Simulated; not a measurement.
# NO3CH5, PBE: a self-consistent calculation at fixed positions

Program: an electronic-structure code (development build), plane waves with its own PAW datasets. The system is an isolated atom, molecule or cluster in a periodic box.

## Input

Lengths are in Å, energies in eV and positions fractional. Keys for the starting density, mixing and convergence are left out.

```yaml
crystal:
  lattice:
    - [11.702016, 0.0, 0.0]
    - [0.0, 13.878317, 0.0]
    - [0.0, 0.0, 11.184179]
  atoms:
    - { symbol: "N", position: [0.490071826, 0.423241243, 0.567216944] }
    - { symbol: O, position: [0.48862432, 0.378211884, 0.458981027] }
    - { symbol: O, position: [0.57076993, 0.494128151, 0.562345057] }
    - { symbol: C, position: [0.528894229, 0.57586408, 0.497544304] }
    - { symbol: O, position: [0.45029775, 0.62646959, 0.577057305] }
    - { symbol: H, position: [0.411189526, 0.453391663, 0.580465085] }
    - { symbol: H, position: [0.554878515, 0.338092402, 0.456794837] }
    - { symbol: H, position: [0.599030309, 0.621088044, 0.478802513] }
    - { symbol: H, position: [0.484384587, 0.554982599, 0.419534915] }
    - { symbol: H, position: [0.400969691, 0.661907598, 0.521262377] }
kpoints:
  mp_grid: { grid: [1, 1, 1], shift: [0.0, 0.0, 0.0] }
magnetization:
  spin_polarized: false
scf:
  occupations: { method: fermi_dirac }
  lower_state_search: "off"
hamiltonian:
  pseudopotentials: { kind: paw }
  xc: pbe
basis:
  ecutwfc: 420
```

## Result

- Free energy: -2412.2288 eV per cell, -241.2229 eV per atom (its zero depends on the PAW datasets)
- Energy extrapolated to zero smearing: -2412.2288 eV per cell
- Valence electrons: 32
- k-points at the start of the run: 1
- Spin: not polarised

Electrons near each atom are the smooth valence density's integral over a sphere (radii in Å: N 1.02, O 0.95, C 1.06, H 0.66). The spheres may overlap, only waves up to 11 Å⁻¹ are summed, and the values aren't ionic charges.

| Atom | Electrons |
|---|---|
| N 1 | 5.76 |
| O 2 | 6.03 |
| O 3 | 5.99 |
| C 4 | 4.90 |
| O 5 | 5.91 |
| H 6 | 0.96 |
| H 7 | 1.09 |
| H 8 | 0.94 |
| H 9 | 0.94 |
| H 10 | 1.02 |

Long-wave Fourier components of the smooth valence density, as its integral over the cell times exp(-iG·r), in electrons:

| h k l | d, Å | Re | Im |
|---|---|---|---|
| 0 1 0 | 13.878 | -25.7 | 0.07 |
| 1 0 0 | 11.702 | -29.7 | 0.45 |
| 0 0 1 | 11.184 | -28.9 | 5.36 |
| 1 1 0 | 8.946 | 24.6 | -0.77 |
| 1 -1 0 | 8.946 | 23.1 | -1.37 |
| 0 1 1 | 8.708 | 21.2 | -4.59 |
| 0 1 -1 | 8.708 | 25.2 | 4.73 |
| 1 0 1 | 8.085 | 27.1 | -5.37 |
| 1 0 -1 | 8.085 | 26.6 | 4.27 |
| 1 1 1 | 6.986 | -20.2 | 5.52 |
| 1 1 -1 | 6.986 | -24.0 | -4.19 |
| 1 -1 1 | 6.986 | -22.7 | 4.99 |
| 1 -1 -1 | 6.986 | -19.1 | -2.03 |
| 0 2 0 | 6.939 | 11.2 | 0.37 |

This state isn't known to be the ground state.
